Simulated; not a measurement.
# LaLiS2O2Ag2, a composed functional: a self-consistent calculation at fixed positions

Program: an electronic-structure code (development build), plane waves with its own PAW datasets. The cell is a crystal's, with a point defect. It was generated, and needn't be a real material.

## Input

Lengths are in Å, energies in eV and positions fractional. Keys for the starting density, mixing and convergence are left out.

```yaml
crystal:
  lattice:
    - [3.882219, 0.116217, 0.026237]
    - [0.116217, 3.905825, -0.0157]
    - [0.058467, -0.034985, 8.575495]
  atoms:
    - { symbol: La, position: [0.258033, 0.211353, 0.161985] }
    - { symbol: Li, position: [0.756469, 0.774282, 0.853495] }
    - { symbol: S, position: [0.222612, 0.284758, 0.706141] }
    - { symbol: S, position: [0.759366, 0.763766, 0.29217] }
    - { symbol: O, position: [0.732585, 0.267849, 0.996984] }
    - { symbol: O, position: [0.251697, 0.719659, 0.012812] }
    - { symbol: Ag, position: [0.761873, 0.262859, 0.510322] }
    - { symbol: Ag, position: [0.237755, 0.733275, 0.498068] }
kpoints:
  mp_grid: { grid: [5, 5, 2], shift: [0.5, 0.5, 0.0] }
magnetization:
  spin_polarized: false
scf:
  occupations: { method: fermi_dirac }
  lower_state_search: "off"
hamiltonian:
  pseudopotentials: { kind: paw }
  xc: { exchange: rpbe, correlation: lyp }
basis:
  ecutwfc: 420
```

## Result

- Free energy: -24605.8096 eV per cell, -3075.7262 eV per atom (its zero depends on the PAW datasets)
- Energy extrapolated to zero smearing: -24605.7071 eV per cell
- Valence electrons: 76
- k-points at the start of the run: 26
- Spin: not polarised

Electrons near each atom are the smooth valence density's integral over a sphere (radii in Å: La 1.40, Li 1.40, S 1.32, O 0.95, Ag 1.40). The spheres may overlap, only waves up to 11 Å⁻¹ are summed, and the values aren't ionic charges.

| Atom | Electrons |
|---|---|
| La 1 | 8.39 |
| Li 2 | 2.49 |
| S 3 | 5.23 |
| S 4 | 5.45 |
| O 5 | 5.50 |
| O 6 | 5.52 |
| Ag 7 | 18.22 |
| Ag 8 | 18.22 |

Long-wave Fourier components of the smooth valence density, as its integral over the cell times exp(-iG·r), in electrons:

| h k l | d, Å | Re | Im |
|---|---|---|---|
| 0 0 1 | 8.575 | -20.3 | -5.32 |
| 0 0 2 | 4.287 | 30.7 | -5.94 |
| 0 1 0 | 3.901 | -3.03 | -3.59 |
| 1 0 0 | 3.877 | 2.27 | -3.68 |
| 0 1 -1 | 3.562 | -0.02 | 0.30 |
| 1 0 1 | 3.551 | -4.14 | -0.79 |
| 0 1 1 | 3.539 | 4.19 | -3.32 |
| 1 0 -1 | 3.514 | -1.88 | -2.15 |
| 0 1 -2 | 2.898 | 4.77 | 1.05 |
| 1 0 2 | 2.896 | -5.77 | 1.12 |
| 0 1 2 | 2.873 | -12.3 | 1.13 |
| 0 0 3 | 2.858 | -17.5 | 1.66 |
| 1 0 -2 | 2.856 | 7.46 | 1.09 |
| 1 1 0 | 2.836 | 22.3 | 1.18 |

This state isn't known to be the ground state.
